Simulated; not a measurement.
# MoO6CoSr2, PBE: a self-consistent calculation at fixed positions

Program: an electronic-structure code (development build), plane waves with its own PAW datasets. The cell is strained, with displaced atoms. It was generated, and needn't be a real material.

## Input

Lengths are in Å, energies in eV and positions fractional. Keys for the starting density, mixing and convergence are left out.

```yaml
crystal:
  lattice:
    - [-0.007801, 3.831959, 3.930047]
    - [3.990385, -0.035813, 3.958059]
    - [3.976861, 3.846448, -0.02229]
  atoms:
    - { symbol: Mo, position: [0.982055, 0.980711, 0.999567], spin: 2.0 }
    - { symbol: O, position: [0.693841, 0.274125, 0.301289] }
    - { symbol: O, position: [0.229276, 0.771139, 0.25458] }
    - { symbol: O, position: [0.243524, 0.744267, 0.730649] }
    - { symbol: O, position: [0.736311, 0.257889, 0.751213] }
    - { symbol: O, position: [0.231372, 0.253665, 0.74626] }
    - { symbol: O, position: [0.684168, 0.784609, 0.271165] }
    - { symbol: Co, position: [0.475108, 0.472193, 0.513166], spin: -3.0 }
    - { symbol: Sr, position: [0.259939, 0.217473, 0.260756] }
    - { symbol: Sr, position: [0.797491, 0.744838, 0.751031] }
kpoints:
  mp_grid: { grid: [4, 4, 4], shift: [0.5, 0.0, 0.5] }
magnetization:
  spin_polarized: true
scf:
  occupations: { method: fermi_dirac }
hamiltonian:
  pseudopotentials: { kind: paw }
  xc: pbe
basis:
  ecutwfc: 420
```

## Result

- Free energy: -20580.1323 eV per cell, -2058.0132 eV per atom (its zero depends on the PAW datasets)
- Energy extrapolated to zero smearing: -20580.0640 eV per cell
- Valence electrons: 87
- k-points at the start of the run: 32
- Spin: collinear
- Total spin moment of the cell: about -1.2 μB

Electrons near each atom are the smooth valence density's integral over a sphere (radii in Å: Mo 1.40, O 0.95, Co 1.39, Sr 1.40). The spheres may overlap, only waves up to 11 Å⁻¹ are summed, and the values aren't ionic charges. The spin moments are the program's own, from other spheres that don't overlap.

| Atom | Electrons | Spin moment, μB |
|---|---|---|
| Mo 1 | 13.15 | -0.11 |
| O 2 | 5.78 | -0.04 |
| O 3 | 5.70 | -0.01 |
| O 4 | 5.69 | -0.01 |
| O 5 | 5.72 | -0.01 |
| O 6 | 5.71 | -0.03 |
| O 7 | 5.68 | -0.01 |
| Co 8 | 18.32 | -0.79 |
| Sr 9 | 8.10 | 0.00 |
| Sr 10 | 8.12 | 0.00 |

Long-wave Fourier components of the smooth valence density, as the integral over the cell of the density times exp(-iG·r), in electrons:

| h k l | d, Å | Re | Im |
|---|---|---|---|
| 0 1 0 | 4.571 | -2.42 | -1.29 |
| 0 0 1 | 4.550 | -7.91 | 1.52 |
| 1 0 0 | 4.527 | -5.49 | -2.10 |
| 1 1 1 | 4.514 | -8.14 | -1.02 |
| 0 1 1 | 3.987 | 21.6 | 0.11 |
| 1 1 0 | 3.955 | 20.7 | 7.60 |
| 1 0 1 | 3.857 | 21.3 | 6.90 |
| 1 2 1 | 2.810 | 17.4 | 7.26 |
| 1 0 -1 | 2.806 | 19.9 | -1.54 |
| 1 -1 0 | 2.780 | 18.3 | -3.47 |
| 0 1 -1 | 2.779 | 18.2 | 6.74 |
| 1 1 2 | 2.765 | 18.7 | 3.48 |
| 2 1 1 | 2.744 | 16.9 | 2.98 |
| 0 2 1 | 2.403 | -0.31 | -3.01 |

This state isn't known to be the ground state.
